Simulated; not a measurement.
# CsSbP6, PBEsol with spin-orbit coupling: a self-consistent calculation at fixed positions

Program: an electronic-structure code (development build), plane waves with its own PAW datasets. The cell is a known structure type with other elements put in, then strained and with its atoms displaced. It was generated, and needn't be a real material.

## Input

Lengths are in Å, energies in eV and positions fractional. Keys for the starting density, mixing and convergence are left out.

```yaml
crystal:
  lattice:
    - [4.343239, 2.52858, 3.015304]
    - [-4.30164, 2.422626, 3.043396]
    - [-0.07096, -4.924894, 3.007548]
  atoms:
    - { symbol: Cs, position: [0.507467, 0.506836, 0.521209] }
    - { symbol: Sb, position: [0.997372, 0.973127, 0.007799] }
    - { symbol: P, position: [0.201881, 0.321729, 0.899639] }
    - { symbol: P, position: [0.933519, 0.180974, 0.283523] }
    - { symbol: P, position: [0.299566, 0.897371, 0.182447] }
    - { symbol: P, position: [0.771621, 0.699529, 0.082454] }
    - { symbol: P, position: [0.086662, 0.810991, 0.705971] }
    - { symbol: P, position: [0.736073, 0.080989, 0.798408] }
kpoints:
  mp_grid: { grid: [3, 3, 3], shift: [0.0, 0.5, 0.5] }
magnetization:
  noncollinear: true
  spin_orbit: true
scf:
  occupations: { method: fermi_dirac, width: 0.1162 }
hamiltonian:
  pseudopotentials: { kind: paw_fr }
  xc: pbesol
basis:
  ecutwfc: 420
```

## Result

- Free energy: -16421.2422 eV per cell, -2052.6553 eV per atom (its zero depends on the PAW datasets)
- Energy extrapolated to zero smearing: -16421.0750 eV per cell
- Valence electrons: 54
- k-points at the start of the run: 14
- Spin: spinor wavefunctions, with every site's spin moment under 0.01 μB

Electrons near each atom are the smooth valence density's integral over a sphere (radii in Å: Cs 1.40, Sb 1.40, P 1.39). The spheres may overlap, only waves up to 11 Å⁻¹ are summed, and the values aren't ionic charges.

| Atom | Electrons |
|---|---|
| Cs 1 | 6.71 |
| Sb 2 | 15.34 |
| P 3 | 4.14 |
| P 4 | 4.68 |
| P 5 | 4.63 |
| P 6 | 4.63 |
| P 7 | 4.60 |
| P 8 | 4.69 |

Long-wave Fourier components of the smooth valence density, as its integral over the cell times exp(-iG·r), in electrons:

| h k l | d, Å | Re | Im |
|---|---|---|---|
| 1 0 0 | 5.791 | 13.0 | 0.41 |
| 0 1 0 | 5.750 | 12.5 | 3.12 |
| 0 0 1 | 5.715 | 13.4 | 0.64 |
| 1 0 -1 | 4.330 | 15.2 | 0.68 |
| 1 -1 0 | 4.321 | 16.5 | -0.23 |
| 0 1 -1 | 4.239 | 14.5 | 3.44 |
| 0 1 1 | 3.890 | 15.0 | 0.73 |
| 1 1 0 | 3.876 | 15.7 | 1.20 |
| 1 0 1 | 3.848 | 14.6 | -0.31 |
| 1 -1 -1 | 3.486 | 8.01 | -1.05 |
| 1 1 -1 | 3.432 | 8.71 | 1.67 |
| 1 -1 1 | 3.409 | 7.72 | -0.87 |
| 1 1 1 | 3.022 | -2.39 | 1.65 |
| 2 0 0 | 2.896 | 7.37 | 0.04 |

This state isn't known to be the ground state.
